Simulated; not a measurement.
# KSc2Se6, r2SCAN: a self-consistent calculation at fixed positions

Program: an electronic-structure code (development build), plane waves with its own PAW datasets. The cell is a known structure type with other elements put in, then strained and with its atoms displaced. It was generated, and needn't be a real material.

## Input

Lengths are in Å, energies in eV and positions fractional. Keys for the starting density, mixing and convergence are left out.

```yaml
crystal:
  lattice:
    - [-0.031451, 5.548137, -0.023696]
    - [4.114841, -0.022985, 0.060878]
    - [1.879176, 2.808806, -10.483979]
  atoms:
    - { symbol: K, position: [0.985052, 0.937103, 0.997639] }
    - { symbol: Sc, position: [0.350548, 0.918679, 0.325583] }
    - { symbol: Sc, position: [0.691276, 0.154496, 0.623828] }
    - { symbol: Se, position: [0.260098, 0.203382, 0.554673] }
    - { symbol: Se, position: [0.753517, 0.814952, 0.423968] }
    - { symbol: Se, position: [0.629543, 0.468783, 0.204035] }
    - { symbol: Se, position: [0.113023, 0.398584, 0.228209] }
    - { symbol: Se, position: [0.35321, 0.624646, 0.763503] }
    - { symbol: Se, position: [0.840073, 0.627136, 0.772426] }
kpoints:
  mp_grid: { grid: [4, 5, 2], shift: [0.5, 0.5, 0.5] }
magnetization:
  spin_polarized: false
scf:
  occupations: { method: fermi_dirac, width: 0.0634 }
  lower_state_search: "off"
hamiltonian:
  pseudopotentials: { kind: paw }
  xc: r2scan
basis:
  ecutwfc: 500
```

## Result

- Free energy: -38701.7571 eV per cell, -4300.1952 eV per atom (its zero depends on the PAW datasets)
- Energy extrapolated to zero smearing: -38701.7165 eV per cell
- Valence electrons: 127
- k-points at the start of the run: 20
- Spin: not polarised

Electrons near each atom are the smooth valence density's integral over a sphere (radii in Å: K 1.40, Sc 1.40, Se 1.40). The spheres may overlap, only waves up to 11 Å⁻¹ are summed, and the values aren't ionic charges.

| Atom | Electrons |
|---|---|
| K 1 | 7.86 |
| Sc 2 | 9.43 |
| Sc 3 | 9.34 |
| Se 4 | 14.94 |
| Se 5 | 14.99 |
| Se 6 | 15.01 |
| Se 7 | 14.94 |
| Se 8 | 14.90 |
| Se 9 | 14.92 |

Long-wave Fourier components of the smooth valence density, as its integral over the cell times exp(-iG·r), in electrons:

| h k l | d, Å | Re | Im |
|---|---|---|---|
| 0 0 1 | 10.499 | -22.0 | -3.12 |
| 1 0 1 | 5.375 | 10.6 | 0.96 |
| 1 0 0 | 5.353 | -1.85 | 3.54 |
| 0 0 2 | 5.249 | -31.1 | -3.98 |
| 1 0 2 | 4.366 | 2.96 | 4.70 |
| 1 0 -1 | 4.330 | 10.7 | 1.40 |
| 0 1 0 | 4.060 | -15.0 | 7.36 |
| 0 1 1 | 4.014 | -26.0 | 7.04 |
| 0 1 -1 | 3.594 | -4.44 | 5.73 |
| 0 1 2 | 3.500 | 10.6 | -1.93 |
| 0 0 3 | 3.500 | -12.0 | 1.05 |
| 1 0 3 | 3.362 | 21.2 | -0.28 |
| 1 0 -2 | 3.335 | 11.2 | -1.01 |
| 1 -1 0 | 3.322 | 19.1 | -0.88 |

This state isn't known to be the ground state.
